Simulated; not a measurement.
# As4Cu2Er2, a composed functional: a self-consistent calculation at fixed positions

Program: an electronic-structure code (development build), plane waves with its own PAW datasets. The cell is a known structure type with other elements put in, at an estimated volume. It was generated, and needn't be a real material.

## Input

Lengths are in Å, energies in eV and positions fractional. Keys for the starting density, mixing and convergence are left out.

```yaml
crystal:
  lattice:
    - [3.832861, 0.0, 0.0]
    - [0.0, 3.832861, 0.0]
    - [0.0, 0.0, 9.725507]
  atoms:
    - { symbol: As, position: [0.25, 0.25, 0.6581] }
    - { symbol: As, position: [0.75, 0.75, 0.3419] }
    - { symbol: Cu, position: [0.75, 0.25, 0.5] }
    - { symbol: Cu, position: [0.25, 0.75, 0.5] }
    - { symbol: Er, position: [0.25, 0.25, 0.23844] }
    - { symbol: Er, position: [0.75, 0.75, 0.76156] }
    - { symbol: As, position: [0.75, 0.25, 0.0] }
    - { symbol: As, position: [0.25, 0.75, 0.0] }
kpoints:
  mp_grid: { grid: [5, 5, 2], shift: [0.5, 0.5, 0.5] }
magnetization:
  spin_polarized: false
scf:
  occupations: { method: fermi_dirac }
  lower_state_search: "off"
hamiltonian:
  pseudopotentials: { kind: paw }
  xc:
    exchange: { pbe: { weight: 1.0, kappa: 1.182, mu: 0.1328 } }
    correlation: lda
basis:
  ecutwfc: 420
```

## Result

- Free energy: -56754.9990 eV per cell, -7094.3749 eV per atom (its zero depends on the PAW datasets)
- Energy extrapolated to zero smearing: -56754.4766 eV per cell
- Valence electrons: 142
- k-points at the start of the run: 6
- Spin: not polarised

Electrons near each atom are the smooth valence density's integral over a sphere (radii in Å: As 1.40, Cu 1.40, Er 1.40). The spheres may overlap, only waves up to 11 Å⁻¹ are summed, and the values aren't ionic charges.

| Atom | Electrons |
|---|---|
| As 1 | 14.38 |
| As 2 | 14.38 |
| Cu 3 | 18.86 |
| Cu 4 | 18.86 |
| Er 5 | 20.13 |
| Er 6 | 20.13 |
| As 7 | 14.11 |
| As 8 | 14.11 |

Long-wave Fourier components of the smooth valence density, as its integral over the cell times exp(-iG·r), in electrons:

| h k l | d, Å | Re | Im |
|---|---|---|---|
| 0 0 1 | 9.726 | -20.8 | 0.00 |
| 0 0 2 | 4.863 | 12.7 | 0.00 |
| 0 1 1 | 3.566 | -13.3 | 0.00 |
| 0 1 -1 | 3.566 | 13.3 | 0.00 |
| 1 0 1 | 3.566 | -13.3 | 0.00 |
| 1 0 -1 | 3.566 | 13.3 | 0.00 |
| 0 0 3 | 3.242 | 5.19 | 0.00 |
| 0 1 2 | 3.010 | -22.7 | 0.00 |
| 0 1 -2 | 3.010 | 22.7 | 0.00 |
| 1 0 2 | 3.010 | -22.7 | 0.00 |
| 1 0 -2 | 3.010 | 22.7 | 0.00 |
| 1 1 0 | 2.710 | 0.69 | 0.00 |
| 1 -1 0 | 2.710 | -0.69 | 0.00 |
| 1 1 1 | 2.611 | -0.88 | 0.00 |

This state isn't known to be the ground state.
